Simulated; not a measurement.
# ZnCl2, r2SCAN: a self-consistent calculation at fixed positions

Program: an electronic-structure code (development build), plane waves with its own PAW datasets. The system is an isolated atom, molecule or cluster in a periodic box.

## Input

Lengths are in Å, energies in eV and positions fractional. Keys for the starting density, mixing and convergence are left out.

```yaml
crystal:
  lattice:
    - [15.253519, 0.0, 0.0]
    - [0.0, 15.253519, 0.0]
    - [0.0, 0.0, 15.253519]
  atoms:
    - { symbol: Zn, position: [0.5, 0.5, 0.5] }
    - { symbol: Cl, position: [0.608787207, 0.5, 0.575469006] }
    - { symbol: Cl, position: [0.391212793, 0.5, 0.575469006] }
kpoints:
  mp_grid: { grid: [1, 1, 1], shift: [0.0, 0.0, 0.0] }
magnetization:
  spin_polarized: true
scf:
  occupations: { method: gaussian, width: 0.0153 }
hamiltonian:
  pseudopotentials: { kind: paw }
  xc: r2scan
total_charge: -1
basis:
  ecutwfc: 500
```

## Result

- Free energy: -5497.0871 eV per cell, -1832.3624 eV per atom (its zero depends on the PAW datasets)
- Energy extrapolated to zero smearing: -5497.0871 eV per cell
- Valence electrons: 27
- k-points at the start of the run: 1
- Spin: collinear
- Total spin moment of the cell: about 1.0 μB

Electrons near each atom are the smooth valence density's integral over a sphere (radii in Å: Zn 1.40, Cl 1.28). The spheres may overlap, only waves up to 11 Å⁻¹ are summed, and the values aren't ionic charges. The spin moments are the program's own, from other spheres that don't overlap.

| Atom | Electrons | Spin moment, μB |
|---|---|---|
| Zn 1 | 11.78 | 0.07 |
| Cl 2 | 6.36 | 0.05 |
| Cl 3 | 6.36 | 0.05 |

Long-wave Fourier components of the smooth valence density, as its integral over the cell times exp(-iG·r), in electrons:

| h k l | d, Å | Re | Im |
|---|---|---|---|
| 0 0 1 | 15.254 | -24.6 | 6.42 |
| 0 1 0 | 15.254 | -26.3 | 0.00 |
| 1 0 0 | 15.254 | -23.0 | 0.00 |
| 0 1 1 | 10.786 | 24.0 | -6.24 |
| 0 1 -1 | 10.786 | 24.0 | 6.24 |
| 1 0 1 | 10.786 | 21.2 | -4.79 |
| 1 0 -1 | 10.786 | 21.2 | 4.79 |
| 1 1 0 | 10.786 | 22.5 | 0.00 |
| 1 -1 0 | 10.786 | 22.5 | 0.00 |
| 1 1 1 | 8.807 | -20.7 | 4.66 |
| 1 1 -1 | 8.807 | -20.7 | -4.66 |
| 1 -1 1 | 8.807 | -20.7 | 4.66 |
| 1 -1 -1 | 8.807 | -20.7 | -4.66 |
| 0 0 2 | 7.627 | 18.7 | -10.5 |

This state isn't known to be the ground state.
